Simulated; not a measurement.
# Ti4Ni12, a composed functional: a self-consistent calculation at fixed positions

Program: an electronic-structure code (development build), plane waves with its own PAW datasets. The cell is disordered. It was generated, and needn't be a real material.

## Input

Lengths are in Å, energies in eV and positions fractional. Keys for the starting density, mixing and convergence are left out.

```yaml
crystal:
  lattice:
    - [6.063515, -0.139241, -0.989249]
    - [-0.002585, 5.768349, 0.149504]
    - [0.533808, 0.069912, 5.77322]
  atoms:
    - { symbol: Ti, position: [0.262646, 0.982993, 0.827237] }
    - { symbol: Ti, position: [0.961446, 0.436244, 0.951754] }
    - { symbol: Ti, position: [0.284238, 0.677974, 0.168248] }
    - { symbol: Ti, position: [0.651787, 0.403946, 0.43368] }
    - { symbol: Ni, position: [0.151824, 0.950114, 0.42255] }
    - { symbol: Ni, position: [0.659712, 0.157835, 0.859083] }
    - { symbol: Ni, position: [0.523054, 0.005842, 0.52368] }
    - { symbol: Ni, position: [0.371391, 0.374076, 0.91886] }
    - { symbol: Ni, position: [0.624514, 0.638285, 0.823362] }
    - { symbol: Ni, position: [0.329147, 0.577876, 0.58252] }
    - { symbol: Ni, position: [0.902903, 0.865143, 0.960282] }
    - { symbol: Ni, position: [0.667102, 0.78349, 0.233463] }
    - { symbol: Ni, position: [0.946298, 0.173373, 0.626919] }
    - { symbol: Ni, position: [0.856967, 0.796207, 0.579117] }
    - { symbol: Ni, position: [0.855805, 0.115356, 0.240664] }
    - { symbol: Ni, position: [0.149006, 0.327549, 0.348775] }
kpoints:
  mp_grid: { grid: [3, 3, 3], shift: [0.5, 0.0, 0.0] }
magnetization:
  spin_polarized: false
scf:
  occupations: { method: fermi_dirac }
  lower_state_search: "off"
hamiltonian:
  pseudopotentials: { kind: paw }
  xc: { exchange: r2scan, correlation: pbe }
basis:
  ecutwfc: 500
```

## Result

- Free energy: -80148.4103 eV per cell, -5009.2756 eV per atom (its zero depends on the PAW datasets)
- Energy extrapolated to zero smearing: -80148.1539 eV per cell
- Valence electrons: 264
- k-points at the start of the run: 14
- Spin: not polarised

Electrons near each atom are the smooth valence density's integral over a sphere (radii in Å: Ti 1.40, Ni 1.38). The spheres may overlap, only waves up to 11 Å⁻¹ are summed, and the values aren't ionic charges.

| Atom | Electrons |
|---|---|
| Ti 1 | 11.07 |
| Ti 2 | 11.05 |
| Ti 3 | 11.20 |
| Ti 4 | 10.95 |
| Ni 5 | 18.31 |
| Ni 6 | 18.06 |
| Ni 7 | 17.91 |
| Ni 8 | 18.01 |
| Ni 9 | 18.14 |
| Ni 10 | 18.01 |
| Ni 11 | 18.27 |
| Ni 12 | 18.09 |
| Ni 13 | 18.36 |
| Ni 14 | 18.18 |
| Ni 15 | 18.32 |
| Ni 16 | 18.10 |

Long-wave Fourier components of the smooth valence density, as its integral over the cell times exp(-iG·r), in electrons:

| h k l | d, Å | Re | Im |
|---|---|---|---|
| 1 0 0 | 6.128 | 5.59 | 20.7 |
| 0 0 1 | 5.780 | -19.9 | 15.1 |
| 0 1 0 | 5.764 | 23.7 | 3.97 |
| 1 0 -1 | 4.357 | 1.80 | 31.8 |
| 1 -1 0 | 4.252 | 36.2 | 39.0 |
| 0 1 1 | 4.157 | -15.4 | -6.37 |
| 1 1 0 | 4.148 | 14.4 | 14.1 |
| 1 0 1 | 4.068 | -13.5 | -2.25 |
| 0 1 -1 | 4.010 | -19.7 | 6.13 |
| 1 -1 -1 | 3.553 | -14.1 | -11.0 |
| 1 1 -1 | 3.404 | 5.73 | 13.6 |
| 1 1 1 | 3.338 | -12.8 | 24.5 |
| 1 -1 1 | 3.310 | 26.5 | -5.15 |
| 2 0 0 | 3.064 | -17.0 | 6.11 |

This state isn't known to be the ground state.
